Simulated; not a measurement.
# YAs4Rh6, r2SCAN: a self-consistent calculation at fixed positions

Program: an electronic-structure code (development build), plane waves with its own PAW datasets. The cell is a known structure type with other elements put in, then strained and with its atoms displaced. It was generated, and needn't be a real material.

## Input

Lengths are in Å, energies in eV and positions fractional. Keys for the starting density, mixing and convergence are left out.

```yaml
crystal:
  lattice:
    - [7.065732, 0.004278, 0.006413]
    - [-3.529161, 6.108318, -0.007062]
    - [0.003399, -0.002359, 3.743374]
  atoms:
    - { symbol: "Y", position: [0.015072, 0.040977, 0.010165] }
    - { symbol: As, position: [0.802504, 0.198631, 0.482257] }
    - { symbol: As, position: [0.380586, 0.199469, 0.528693] }
    - { symbol: As, position: [0.80723, 0.588105, 0.497863] }
    - { symbol: Rh, position: [0.519275, 0.459229, 0.980373] }
    - { symbol: Rh, position: [0.913089, 0.477746, 0.964477] }
    - { symbol: Rh, position: [0.549915, 0.044688, 0.011798] }
    - { symbol: As, position: [0.323644, 0.676428, 0.99602] }
    - { symbol: Rh, position: [0.179275, 0.804, 0.50448] }
    - { symbol: Rh, position: [0.578784, 0.813716, 0.537161] }
    - { symbol: Rh, position: [0.198717, 0.38677, 0.4902] }
kpoints:
  mp_grid: { grid: [3, 3, 5], shift: [0.0, 0.5, 0.0] }
magnetization:
  spin_polarized: false
scf:
  occupations: { method: gaussian, width: 0.0444 }
  lower_state_search: "off"
hamiltonian:
  pseudopotentials: { kind: paw }
  xc: r2scan
basis:
  ecutwfc: 500
```

## Result

- Free energy: -61814.9606 eV per cell, -5619.5419 eV per atom (its zero depends on the PAW datasets)
- Energy extrapolated to zero smearing: -61814.9584 eV per cell
- Valence electrons: 173
- k-points at the start of the run: 23
- Spin: not polarised

Electrons near each atom are the smooth valence density's integral over a sphere (radii in Å: Y 1.40, As 1.40, Rh 1.40). The spheres may overlap, only waves up to 11 Å⁻¹ are summed, and the values aren't ionic charges.

| Atom | Electrons |
|---|---|
| Y 1 | 8.95 |
| As 2 | 14.79 |
| As 3 | 14.76 |
| As 4 | 14.86 |
| Rh 5 | 16.62 |
| Rh 6 | 16.84 |
| Rh 7 | 16.79 |
| As 8 | 14.94 |
| Rh 9 | 16.71 |
| Rh 10 | 16.73 |
| Rh 11 | 16.76 |

Long-wave Fourier components of the smooth valence density, as its integral over the cell times exp(-iG·r), in electrons:

| h k l | d, Å | Re | Im |
|---|---|---|---|
| 1 0 0 | 6.120 | -16.3 | -3.22 |
| 1 -1 0 | 6.114 | -20.1 | 2.29 |
| 0 1 0 | 6.110 | -15.9 | -0.49 |
| 0 0 1 | 3.743 | -16.1 | 6.41 |
| 2 -1 0 | 3.533 | -3.86 | -16.5 |
| 1 1 0 | 3.531 | -5.81 | -3.06 |
| 1 -2 0 | 3.527 | -9.29 | 18.6 |
| 1 -1 1 | 3.196 | -5.32 | 1.74 |
| 1 0 1 | 3.195 | -10.1 | 0.71 |
| 0 1 -1 | 3.194 | -5.12 | 4.25 |
| 1 0 -1 | 3.192 | -9.75 | 6.89 |
| 0 1 1 | 3.190 | -9.72 | -2.01 |
| 1 -1 -1 | 3.189 | -9.17 | 0.21 |
| 2 0 0 | 3.060 | -1.00 | 6.51 |

This state isn't known to be the ground state.
